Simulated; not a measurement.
# PCl, a composed functional: a self-consistent calculation at fixed positions

Program: an electronic-structure code (development build), plane waves with its own PAW datasets. The system is an isolated atom, molecule or cluster in a periodic box.

## Input

Lengths are in Å, energies in eV and positions fractional. Keys for the starting density, mixing and convergence are left out.

```yaml
crystal:
  lattice:
    - [10.170241, 0.0, 0.0]
    - [0.0, 9.997193, 0.0]
    - [0.0, 0.0, 11.571662]
  atoms:
    - { symbol: P, position: [0.564053694, 0.550437811, 0.634718957], spin: -0.19 }
    - { symbol: Cl, position: [0.435946306, 0.449562189, 0.365281043], spin: 0.6 }
kpoints:
  mp_grid: { grid: [1, 1, 1], shift: [0.0, 0.0, 0.0] }
magnetization:
  spin_polarized: true
scf:
  occupations: { method: fermi_dirac }
hamiltonian:
  pseudopotentials: { kind: paw }
  xc: { exchange: { pbe: 0.86, rpw86: 0.14 }, correlation: lyp }
basis:
  ecutwfc: 420
```

## Result

- Free energy: -1837.6106 eV per cell, -918.8053 eV per atom (its zero depends on the PAW datasets)
- Valence electrons: 12
- Spin: collinear
- Total spin moment of the cell: about -2.0 μB

Electrons near each atom are the smooth valence density's integral over a sphere (radii in Å: P 1.39, Cl 1.28). The spheres may overlap, only waves up to 11 Å⁻¹ are summed, and the values aren't ionic charges. The spin moments are the program's own, from other spheres that don't overlap.

| Atom | Electrons | Spin moment, μB |
|---|---|---|
| P 1 | 3.59 | -2.10 |
| Cl 2 | 5.90 | 0.53 |

Long-wave Fourier components of the smooth valence density, as its integral over the cell times exp(-iG·r), in electrons:

| h k l | d, Å | Re | Im |
|---|---|---|---|
| 0 0 1 | 11.572 | -7.51 | -1.85 |
| 1 0 0 | 10.170 | -10.2 | -0.96 |
| 0 1 0 | 9.997 | -10.5 | -0.76 |
| 1 0 1 | 7.639 | 3.34 | 2.30 |
| 1 0 -1 | 7.639 | 9.40 | -1.03 |
| 0 1 1 | 7.565 | 4.16 | 2.22 |
| 0 1 -1 | 7.565 | 8.96 | -1.21 |
| 1 1 0 | 7.130 | 7.69 | 1.57 |
| 1 -1 0 | 7.130 | 10.1 | 0.20 |
| 1 1 1 | 6.070 | -0.09 | -2.37 |
| 1 1 -1 | 6.070 | -9.50 | 0.29 |
| 1 -1 1 | 6.070 | -5.75 | -1.88 |
| 1 -1 -1 | 6.070 | -6.97 | 1.61 |
| 0 0 2 | 5.786 | -1.11 | 2.34 |

This state isn't known to be the ground state.
